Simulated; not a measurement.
# C4Zn2N4, a composed functional: a self-consistent calculation at fixed positions

Program: an electronic-structure code (development build), plane waves with its own PAW datasets. The cell is strained, with displaced atoms. It was generated, and needn't be a real material.

## Input

Lengths are in Å, energies in eV and positions fractional. Keys for the starting density, mixing and convergence are left out.

```yaml
crystal:
  lattice:
    - [5.785067, 0.042653, 0.104883]
    - [0.042653, 5.878523, -0.059991]
    - [0.104883, -0.059991, 5.811908]
  atoms:
    - { symbol: C, position: [0.189861, 0.192469, 0.189245] }
    - { symbol: C, position: [0.185962, 0.819543, 0.804388] }
    - { symbol: C, position: [0.815923, 0.811954, 0.184153] }
    - { symbol: C, position: [0.811171, 0.182492, 0.818747] }
    - { symbol: Zn, position: [0.007764, 0.992323, 0.998623] }
    - { symbol: Zn, position: [0.487685, 0.497072, 0.506679] }
    - { symbol: "N", position: [0.306292, 0.311251, 0.311629] }
    - { symbol: "N", position: [0.297791, 0.692112, 0.702428] }
    - { symbol: "N", position: [0.701531, 0.702078, 0.295269] }
    - { symbol: "N", position: [0.707804, 0.301299, 0.68951] }
kpoints:
  mp_grid: { grid: [2, 2, 2], shift: [0, 0, 0] }
magnetization:
  spin_polarized: false
scf:
  occupations: { method: fermi_dirac }
hamiltonian:
  pseudopotentials: { kind: paw }
  xc:
    exchange: pbe
    correlation: pbe
    exx: { coeff: 0.19, omega: 0.187 }
basis:
  ecutwfc: 420
```

## Result

The hybrid ran on the mesh above. Its free energy and density were then corrected to a 3×3×3 mesh, by adding the change that a PBE run showed between the two meshes.

- Free energy: -9174.1190 eV per cell, -917.4119 eV per atom (its zero depends on the PAW datasets)
- Valence electrons: 60
- k-points at the start of the run: 8
- Spin: not polarised

Electrons near each atom are the smooth valence density's integral over a sphere (radii in Å: C 1.06, Zn 1.40, N 1.02). The spheres may overlap, only waves up to 11 Å⁻¹ are summed, and the values aren't ionic charges.

| Atom | Electrons |
|---|---|
| C 1 | 4.38 |
| C 2 | 4.85 |
| C 3 | 4.79 |
| C 4 | 4.43 |
| Zn 5 | 12.56 |
| Zn 6 | 11.72 |
| N 7 | 5.26 |
| N 8 | 5.48 |
| N 9 | 5.42 |
| N 10 | 5.24 |

Long-wave Fourier components of the smooth valence density, as the integral over the cell of the density times exp(-iG·r), in electrons:

| h k l | d, Å | Re | Im |
|---|---|---|---|
| 0 1 0 | 5.877 | -0.64 | 0.34 |
| 0 0 1 | 5.808 | -0.66 | 0.53 |
| 1 0 0 | 5.782 | -0.07 | -1.18 |
| 0 1 -1 | 4.175 | 22.9 | 1.20 |
| 1 0 1 | 4.174 | 23.0 | 0.64 |
| 1 1 0 | 4.153 | 22.7 | 1.53 |
| 1 -1 0 | 4.091 | 22.6 | -0.07 |
| 0 1 1 | 4.089 | 22.9 | 1.11 |
| 1 0 -1 | 4.025 | 22.0 | 0.58 |
| 1 -1 1 | 3.410 | 0.31 | -21.3 |
| 1 1 1 | 3.397 | 0.48 | 19.8 |
| 1 1 -1 | 3.360 | -0.17 | -21.8 |
| 1 -1 -1 | 3.283 | 0.43 | 18.3 |
| 0 2 0 | 2.938 | 0.46 | 1.47 |

This state isn't known to be the ground state.
